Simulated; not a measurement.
# Fe2Yb2Ge2, r2SCAN: a self-consistent calculation at fixed positions

Program: an electronic-structure code (development build), plane waves with its own PAW datasets. The cell is strained, with displaced atoms. It was generated, and needn't be a real material.

## Input

Lengths are in Å, energies in eV and positions fractional. Keys for the starting density, mixing and convergence are left out.

```yaml
crystal:
  lattice:
    - [-0.013091, 3.959077, 0.036622]
    - [5.348442, -1.997322, 0.004303]
    - [-1.246214, 1.933669, -5.406185]
  atoms:
    - { symbol: Fe, position: [0.254549, 0.81075, 0.393623], spin: 4.0 }
    - { symbol: Fe, position: [0.83834, 0.203011, 0.607603], spin: 4.0 }
    - { symbol: Yb, position: [0.433444, 0.669014, 0.800285], spin: 1.0 }
    - { symbol: Yb, position: [0.584355, 0.382739, 0.261617], spin: 1.0 }
    - { symbol: Ge, position: [0.154798, 0.123754, 0.848633] }
    - { symbol: Ge, position: [0.819354, 0.863231, 0.185631] }
kpoints:
  mp_grid: { grid: [5, 4, 4], shift: [0.5, 0.0, 0.5] }
magnetization:
  spin_polarized: true
  magnetic_field: 332.2
scf:
  occupations: { method: cold, width: 0.1745 }
hamiltonian:
  pseudopotentials: { kind: paw }
  xc: r2scan
basis:
  ecutwfc: 500
```

## Result

- Free energy: -45190.0231 eV per cell, -7531.6705 eV per atom (its zero depends on the PAW datasets)
- Energy extrapolated to zero smearing: -45190.0407 eV per cell
- Valence electrons: 108
- k-points at the start of the run: 40
- Spin: collinear
- Total spin moment of the cell: about 5.9 μB

Electrons near each atom are the smooth valence density's integral over a sphere (radii in Å: Fe 1.40, Yb 1.40, Ge 1.40). The spheres may overlap, only waves up to 11 Å⁻¹ are summed, and the values aren't ionic charges. The spin moments are the program's own, from other spheres that don't overlap.

| Atom | Electrons | Spin moment, μB |
|---|---|---|
| Fe 1 | 15.67 | 2.60 |
| Fe 2 | 15.41 | 2.90 |
| Yb 3 | 22.08 | 0.25 |
| Yb 4 | 22.12 | 0.27 |
| Ge 5 | 13.17 | -0.02 |
| Ge 6 | 13.45 | -0.02 |

Long-wave Fourier components of the smooth valence density, as its integral over the cell times exp(-iG·r), in electrons:

| h k l | d, Å | Re | Im |
|---|---|---|---|
| 0 0 1 | 5.418 | -5.39 | -2.21 |
| 0 1 0 | 5.202 | 0.55 | 4.48 |
| 0 1 -1 | 4.268 | -2.26 | 0.71 |
| 1 0 0 | 3.599 | -15.4 | 0.73 |
| 1 -1 1 | 3.583 | -12.5 | 0.21 |
| 1 -1 0 | 3.446 | 7.59 | 6.58 |
| 1 0 1 | 3.391 | 13.7 | 2.21 |
| 0 1 1 | 3.388 | 0.11 | 8.78 |
| 1 0 -1 | 2.716 | -18.3 | -6.60 |
| 0 0 2 | 2.709 | -32.1 | 13.3 |
| 1 -1 2 | 2.676 | -10.5 | 2.59 |
| 0 1 -2 | 2.663 | 27.3 | 0.10 |
| 1 -2 1 | 2.647 | 44.5 | -2.37 |
| 1 1 0 | 2.635 | 41.2 | -13.5 |

This state isn't known to be the ground state.
